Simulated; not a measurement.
# S4, PBE: a self-consistent calculation at fixed positions

Program: an electronic-structure code (development build), plane waves with its own PAW datasets. The cell is a known structure type with other elements put in, at an estimated volume. It was generated, and needn't be a real material.

## Input

Lengths are in Å, energies in eV and positions fractional. Keys for the starting density, mixing and convergence are left out.

```yaml
crystal:
  lattice:
    - [2.40458, 4.072847, 0.0]
    - [2.40458, -4.072847, 0.0]
    - [0.0, 0.0, -4.810223]
  atoms:
    - { symbol: S, position: [0.1549, 0.8451, 0.919] }
    - { symbol: S, position: [0.3451, 0.6549, 0.419] }
    - { symbol: S, position: [0.8451, 0.1549, 0.081] }
    - { symbol: S, position: [0.6549, 0.3451, 0.581] }
kpoints:
  mp_grid: { grid: [4, 4, 4], shift: [0.0, 0.0, 0.0] }
magnetization:
  spin_polarized: false
scf:
  occupations: { method: fermi_dirac }
  lower_state_search: "off"
hamiltonian:
  pseudopotentials: { kind: paw }
  xc: pbe
basis:
  ecutwfc: 420
```

## Result

- Free energy: -3603.6597 eV per cell, -900.9149 eV per atom (its zero depends on the PAW datasets)
- Energy extrapolated to zero smearing: -3603.6089 eV per cell
- Valence electrons: 24
- k-points at the start of the run: 21
- Spin: not polarised

Electrons near each atom are the smooth valence density's integral over a sphere (radii in Å: S 1.32). The spheres may overlap, only waves up to 11 Å⁻¹ are summed, and the values aren't ionic charges.

| Atom | Electrons |
|---|---|
| S 1 | 4.83 |
| S 2 | 4.83 |
| S 3 | 4.83 |
| S 4 | 4.83 |

Long-wave Fourier components of the smooth valence density, as its integral over the cell times exp(-iG·r), in electrons:

| h k l | d, Å | Re | Im |
|---|---|---|---|
| 1 -1 0 | 4.073 | -5.43 | 0.00 |
| 0 1 1 | 3.138 | 5.24 | 0.00 |
| 0 1 -1 | 3.138 | 5.24 | 0.00 |
| 1 0 1 | 3.138 | 5.24 | 0.00 |
| 1 0 -1 | 3.138 | 5.24 | 0.00 |
| 1 -1 1 | 3.108 | 4.82 | 0.00 |
| 1 -1 -1 | 3.108 | -4.82 | 0.00 |
| 0 0 2 | 2.405 | 3.11 | 0.00 |
| 1 1 0 | 2.405 | 5.97 | 0.00 |
| 1 -2 1 | 2.122 | -3.43 | 0.00 |
| 1 -2 -1 | 2.122 | -3.43 | 0.00 |
| 2 -1 1 | 2.122 | -3.43 | 0.00 |
| 2 -1 -1 | 2.122 | -3.43 | 0.00 |
| 0 1 2 | 2.080 | -2.53 | 0.00 |

This state isn't known to be the ground state.
